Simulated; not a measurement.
# AuAl, r2SCAN: a self-consistent calculation at fixed positions

Program: an electronic-structure code (development build), plane waves with its own PAW datasets. The cell is a known structure type with other elements put in, at an estimated volume. It was generated, and needn't be a real material.

## Input

Lengths are in Å, energies in eV and positions fractional. Keys for the starting density, mixing and convergence are left out.

```yaml
crystal:
  lattice:
    - [3.171062, 0.0, 0.0]
    - [0.0, 3.171062, 0.0]
    - [0.0, 0.0, 3.171062]
  atoms:
    - { symbol: Au, position: [0.5, 0.5, 0.5] }
    - { symbol: Al, position: [0.0, 0.0, 0.0] }
kpoints:
  mp_grid: { grid: [6, 6, 6], shift: [0.0, 0.0, 0.0] }
magnetization:
  spin_polarized: false
scf:
  occupations: { method: gaussian, width: 0.0164 }
  lower_state_search: "off"
hamiltonian:
  pseudopotentials: { kind: paw }
  xc: r2scan
basis:
  ecutwfc: 500
```

## Result

- Free energy: -13704.3900 eV per cell, -6852.1950 eV per atom (its zero depends on the PAW datasets)
- Energy extrapolated to zero smearing: -13704.3895 eV per cell
- Valence electrons: 22
- k-points at the start of the run: 20
- Spin: not polarised

Electrons near each atom are the smooth valence density's integral over a sphere (radii in Å: Au 1.40, Al 1.40). The spheres may overlap, only waves up to 11 Å⁻¹ are summed, and the values aren't ionic charges.

| Atom | Electrons |
|---|---|
| Au 1 | 18.07 |
| Al 2 | 2.11 |

Long-wave Fourier components of the smooth valence density, as its integral over the cell times exp(-iG·r), in electrons:

| h k l | d, Å | Re | Im |
|---|---|---|---|
| 0 0 1 | 3.171 | -11.7 | 0.00 |
| 0 1 0 | 3.171 | -11.7 | 0.00 |
| 1 0 0 | 3.171 | -11.7 | 0.00 |
| 0 1 1 | 2.242 | 8.31 | 0.00 |
| 0 1 -1 | 2.242 | 8.31 | 0.00 |
| 1 0 1 | 2.242 | 8.31 | 0.00 |
| 1 0 -1 | 2.242 | 8.31 | 0.00 |
| 1 1 0 | 2.242 | 8.31 | 0.00 |
| 1 -1 0 | 2.242 | 8.31 | 0.00 |
| 1 1 1 | 1.831 | -6.13 | 0.00 |
| 1 1 -1 | 1.831 | -6.13 | 0.00 |
| 1 -1 1 | 1.831 | -6.13 | 0.00 |
| 1 -1 -1 | 1.831 | -6.13 | 0.00 |
| 0 0 2 | 1.585 | 4.21 | 0.00 |

This state isn't known to be the ground state.
